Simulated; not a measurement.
# O6B2Tl6, r2SCAN: a self-consistent calculation at fixed positions

Program: an electronic-structure code (development build), plane waves with its own PAW datasets. The cell is a known structure type with other elements put in, at an estimated volume, with no exact symmetry. It was generated, and needn't be a real material.

## Input

Lengths are in Å, energies in eV and positions fractional. Keys for the starting density, mixing and convergence are left out.

```yaml
crystal:
  lattice:
    - [9.03323877, -0.07054973, -0.01701037]
    - [-4.5777175, 8.5584797, -0.02303727]
    - [-0.00692357, -0.01482404, 3.77749683]
  atoms:
    - { symbol: O, position: [0.568937, 0.16052, 0.24194] }
    - { symbol: O, position: [0.409461, 0.571109, 0.739389] }
    - { symbol: O, position: [0.847024, 0.417374, 0.243855] }
    - { symbol: O, position: [0.426171, 0.840989, 0.753747] }
    - { symbol: O, position: [0.581245, 0.423172, 0.261243] }
    - { symbol: O, position: [0.16953, 0.591132, 0.747723] }
    - { symbol: B, position: [0.67301, 0.339968, 0.247502] }
    - { symbol: B, position: [0.331825, 0.667412, 0.735744] }
    - { symbol: Tl, position: [0.293848, 0.354376, 0.269353] }
    - { symbol: Tl, position: [0.93974, 0.297757, 0.742893] }
    - { symbol: Tl, position: [0.650872, 0.947225, 0.2596] }
    - { symbol: Tl, position: [0.708274, 0.650331, 0.752973] }
    - { symbol: Tl, position: [0.057752, 0.69916, 0.231931] }
    - { symbol: Tl, position: [0.355985, 0.063468, 0.764052] }
kpoints:
  mp_grid: { grid: [3, 2, 5], shift: [0.5, 0.0, 0.0] }
magnetization:
  spin_polarized: false
scf:
  occupations: { method: fermi_dirac }
  lower_state_search: "off"
hamiltonian:
  pseudopotentials: { kind: paw }
  xc: r2scan
basis:
  ecutwfc: 500
```

## Result

- Free energy: -72480.0086 eV per cell, -5177.1435 eV per atom (its zero depends on the PAW datasets)
- Energy extrapolated to zero smearing: -72480.0086 eV per cell
- Valence electrons: 120
- k-points at the start of the run: 16
- Spin: not polarised

Electrons near each atom are the smooth valence density's integral over a sphere (radii in Å: O 0.95, B 1.15, Tl 1.40). The spheres may overlap, only waves up to 11 Å⁻¹ are summed, and the values aren't ionic charges.

| Atom | Electrons |
|---|---|
| O 1 | 5.70 |
| O 2 | 5.80 |
| O 3 | 5.83 |
| O 4 | 5.73 |
| O 5 | 5.80 |
| O 6 | 5.92 |
| B 7 | 4.63 |
| B 8 | 5.20 |
| Tl 9 | 11.18 |
| Tl 10 | 11.16 |
| Tl 11 | 11.16 |
| Tl 12 | 11.16 |
| Tl 13 | 11.17 |
| Tl 14 | 11.17 |

Long-wave Fourier components of the smooth valence density, as the integral over the cell of the density times exp(-iG·r), in electrons:

| h k l | d, Å | Re | Im |
|---|---|---|---|
| 0 1 0 | 8.522 | -16.1 | -0.47 |
| 1 -1 0 | 8.031 | -16.0 | 0.25 |
| 1 0 0 | 7.932 | -15.2 | -0.28 |
| 1 -2 0 | 4.842 | -12.3 | -0.03 |
| 1 1 0 | 4.777 | -14.1 | 1.56 |
| 2 -1 0 | 4.516 | -12.8 | 0.42 |
| 0 2 0 | 4.261 | -1.66 | -1.00 |
| 2 -2 0 | 4.016 | -1.24 | -0.41 |
| 2 0 0 | 3.966 | -2.22 | 1.63 |
| 0 0 1 | 3.777 | -0.37 | 0.13 |
| 0 1 -1 | 3.463 | 13.5 | 1.08 |
| 0 1 1 | 3.444 | -11.0 | 1.50 |
| 1 0 -1 | 3.420 | -10.9 | 0.55 |
| 1 -1 1 | 3.418 | -13.5 | -2.64 |

This state isn't known to be the ground state.
